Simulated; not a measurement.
# Ir2As2Se2, PBE: a self-consistent calculation at fixed positions

Program: an electronic-structure code (development build), plane waves with its own PAW datasets. The cell is a known structure type with other elements put in, at an estimated volume. It was generated, and needn't be a real material.

## Input

Lengths are in Å, energies in eV and positions fractional. Keys for the starting density, mixing and convergence are left out.

```yaml
crystal:
  lattice:
    - [4.862215, 0.0, 0.0]
    - [0.0, 5.843837, 0.0]
    - [-0.012424, 0.0, 3.558231]
  atoms:
    - { symbol: Ir, position: [0.24824, 0.0, 0.2448] }
    - { symbol: Ir, position: [0.75176, 0.5, 0.7552] }
    - { symbol: As, position: [0.04766, 0.37149, 0.25547] }
    - { symbol: As, position: [0.95234, 0.87149, 0.74453] }
    - { symbol: Se, position: [0.44104, 0.62236, 0.24239] }
    - { symbol: Se, position: [0.55896, 0.12236, 0.75761] }
kpoints:
  mp_grid: { grid: [4, 3, 5], shift: [0.0, 0.0, 0.5] }
magnetization:
  spin_polarized: false
scf:
  occupations: { method: gaussian, width: 0.2097 }
  lower_state_search: "off"
hamiltonian:
  pseudopotentials: { kind: paw }
  xc: pbe
basis:
  ecutwfc: 420
```

## Result

- Free energy: -44523.1135 eV per cell, -7420.5189 eV per atom (its zero depends on the PAW datasets)
- Energy extrapolated to zero smearing: -44523.1135 eV per cell
- Valence electrons: 96
- k-points at the start of the run: 22
- Spin: not polarised

Electrons near each atom are the smooth valence density's integral over a sphere (radii in Å: Ir 1.40, As 1.40, Se 1.40). The spheres may overlap, only waves up to 11 Å⁻¹ are summed, and the values aren't ionic charges.

| Atom | Electrons |
|---|---|
| Ir 1 | 16.46 |
| Ir 2 | 16.46 |
| As 3 | 14.55 |
| As 4 | 14.55 |
| Se 5 | 15.48 |
| Se 6 | 15.48 |

Long-wave Fourier components of the smooth valence density, as the integral over the cell of the density times exp(-iG·r), in electrons:

| h k l | d, Å | Re | Im |
|---|---|---|---|
| 1 0 0 | 4.862 | -0.78 | 0.00 |
| 1 1 0 | 3.738 | 1.30 | -12.9 |
| 1 -1 0 | 3.738 | -1.30 | -12.9 |
| 0 0 1 | 3.558 | 1.14 | 0.00 |
| 0 1 1 | 3.039 | 0.57 | 9.47 |
| 0 1 -1 | 3.039 | -0.57 | -9.47 |
| 0 2 0 | 2.922 | 19.3 | -1.64 |
| 1 0 -1 | 2.876 | 30.9 | 0.00 |
| 1 0 1 | 2.867 | -33.9 | 0.00 |
| 1 1 -1 | 2.581 | 25.4 | 0.97 |
| 1 -1 -1 | 2.581 | -25.4 | 0.97 |
| 1 1 1 | 2.574 | -24.6 | -1.84 |
| 1 -1 1 | 2.574 | 24.6 | -1.84 |
| 1 2 0 | 2.505 | -1.11 | 34.6 |

This state isn't known to be the ground state.
